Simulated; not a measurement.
# PrH2, PBE: a self-consistent calculation at fixed positions

Program: an electronic-structure code (development build), plane waves with its own PAW datasets. The cell is a known structure type with other elements put in, at an estimated volume. It was generated, and needn't be a real material.

## Input

Lengths are in Å, energies in eV and positions fractional. Keys for the starting density, mixing and convergence are left out.

```yaml
crystal:
  lattice:
    - [0.0, 2.691108, 2.691108]
    - [2.691108, 0.0, 2.691108]
    - [2.691108, 2.691108, 0.0]
  atoms:
    - { symbol: Pr, position: [0.0, 0.0, 0.0] }
    - { symbol: H, position: [0.25, 0.25, 0.25] }
    - { symbol: H, position: [0.75, 0.75, 0.75] }
kpoints:
  mp_grid: { grid: [6, 6, 6], shift: [0.0, 0.0, 0.0] }
magnetization:
  spin_polarized: false
scf:
  occupations: { method: fermi_dirac }
  lower_state_search: "off"
hamiltonian:
  pseudopotentials: { kind: paw }
  xc: pbe
basis:
  ecutwfc: 420
```

## Result

- Free energy: -6967.4890 eV per cell, -2322.4963 eV per atom (its zero depends on the PAW datasets)
- Energy extrapolated to zero smearing: -6967.2750 eV per cell
- Valence electrons: 15
- k-points at the start of the run: 16
- Spin: not polarised

Electrons near each atom are the smooth valence density's integral over a sphere (radii in Å: Pr 1.40, H 0.66). The spheres may overlap, only waves up to 11 Å⁻¹ are summed, and the values aren't ionic charges.

| Atom | Electrons |
|---|---|
| Pr 1 | 10.41 |
| H 2 | 0.69 |
| H 3 | 0.69 |

Long-wave Fourier components of the smooth valence density, as its integral over the cell times exp(-iG·r), in electrons:

| h k l | d, Å | Re | Im |
|---|---|---|---|
| 0 0 1 | 3.107 | 5.82 | 0.00 |
| 0 1 0 | 3.107 | 5.82 | 0.00 |
| 1 0 0 | 3.107 | 5.82 | 0.00 |
| 1 1 1 | 3.107 | 5.82 | 0.00 |
| 0 1 1 | 2.691 | 3.38 | 0.00 |
| 1 0 1 | 2.691 | 3.38 | 0.00 |
| 1 1 0 | 2.691 | 3.38 | 0.00 |
| 0 1 -1 | 1.903 | 2.98 | 0.00 |
| 1 0 -1 | 1.903 | 2.98 | 0.00 |
| 1 1 2 | 1.903 | 2.98 | 0.00 |
| 1 2 1 | 1.903 | 2.98 | 0.00 |
| 1 -1 0 | 1.903 | 2.98 | 0.00 |
| 2 1 1 | 1.903 | 2.98 | 0.00 |
| 0 1 2 | 1.623 | 0.99 | 0.00 |

This state isn't known to be the ground state.
